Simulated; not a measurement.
# Bi2Cd2O2Se4, r2SCAN: a self-consistent calculation at fixed positions

Program: an electronic-structure code (development build), plane waves with its own PAW datasets. The cell is a known structure type with other elements put in, at an estimated volume. It was generated, and needn't be a real material.

## Input

Lengths are in Å, energies in eV and positions fractional. Keys for the starting density, mixing and convergence are left out.

```yaml
crystal:
  lattice:
    - [0.0, 3.855325, 0.0]
    - [6.280997, -1.927662, 0.0]
    - [0.143977, 0.0, -9.373258]
  atoms:
    - { symbol: Bi, position: [0.28679, 0.57358, 0.31286] }
    - { symbol: Bi, position: [0.71321, 0.42642, 0.68714] }
    - { symbol: Cd, position: [0.0, 0.0, 0.5] }
    - { symbol: Cd, position: [0.0, 0.0, 0.0] }
    - { symbol: O, position: [0.36088, 0.72176, 0.9234] }
    - { symbol: O, position: [0.63912, 0.27824, 0.0766] }
    - { symbol: Se, position: [0.92128, 0.84256, 0.25835] }
    - { symbol: Se, position: [0.07872, 0.15744, 0.74165] }
    - { symbol: Se, position: [0.35803, 0.71606, 0.55798] }
    - { symbol: Se, position: [0.64197, 0.28394, 0.44202] }
kpoints:
  mp_grid: { grid: [5, 3, 2], shift: [0.0, 0.0, 0.0] }
magnetization:
  spin_polarized: false
scf:
  occupations: { method: cold, width: 0.0184 }
  lower_state_search: "off"
hamiltonian:
  pseudopotentials: { kind: paw }
  xc: r2scan
basis:
  ecutwfc: 500
```

## Result

- Free energy: -64400.4901 eV per cell, -6440.0490 eV per atom (its zero depends on the PAW datasets)
- Energy extrapolated to zero smearing: -64400.4897 eV per cell
- Valence electrons: 146
- k-points at the start of the run: 16
- Spin: not polarised

Electrons near each atom are the smooth valence density's integral over a sphere (radii in Å: Bi 1.40, Cd 1.40, O 0.95, Se 1.40). The spheres may overlap, only waves up to 11 Å⁻¹ are summed, and the values aren't ionic charges.

| Atom | Electrons |
|---|---|
| Bi 1 | 12.91 |
| Bi 2 | 12.91 |
| Cd 3 | 19.00 |
| Cd 4 | 18.48 |
| O 5 | 5.29 |
| O 6 | 5.29 |
| Se 7 | 15.29 |
| Se 8 | 15.29 |
| Se 9 | 15.32 |
| Se 10 | 15.32 |

Long-wave Fourier components of the smooth valence density, as its integral over the cell times exp(-iG·r), in electrons:

| h k l | d, Å | Re | Im |
|---|---|---|---|
| 0 0 1 | 9.373 | -30.2 | 0.00 |
| 0 1 0 | 6.280 | 21.1 | 0.00 |
| 0 1 1 | 5.255 | 28.8 | 0.00 |
| 0 1 -1 | 5.181 | -7.05 | 0.00 |
| 0 0 2 | 4.687 | 17.3 | 0.00 |
| 0 1 2 | 3.784 | 23.8 | 0.00 |
| 0 1 -2 | 3.729 | 24.3 | 0.00 |
| 1 -1 0 | 3.686 | 25.6 | 0.00 |
| 1 0 0 | 3.686 | 25.6 | 0.00 |
| 1 -1 -1 | 3.435 | 13.9 | 0.00 |
| 1 0 1 | 3.435 | 13.9 | 0.00 |
| 1 -1 1 | 3.425 | 3.65 | 0.00 |
| 1 0 -1 | 3.425 | 3.66 | 0.00 |
| 0 2 0 | 3.140 | -0.36 | 0.00 |

This state isn't known to be the ground state.
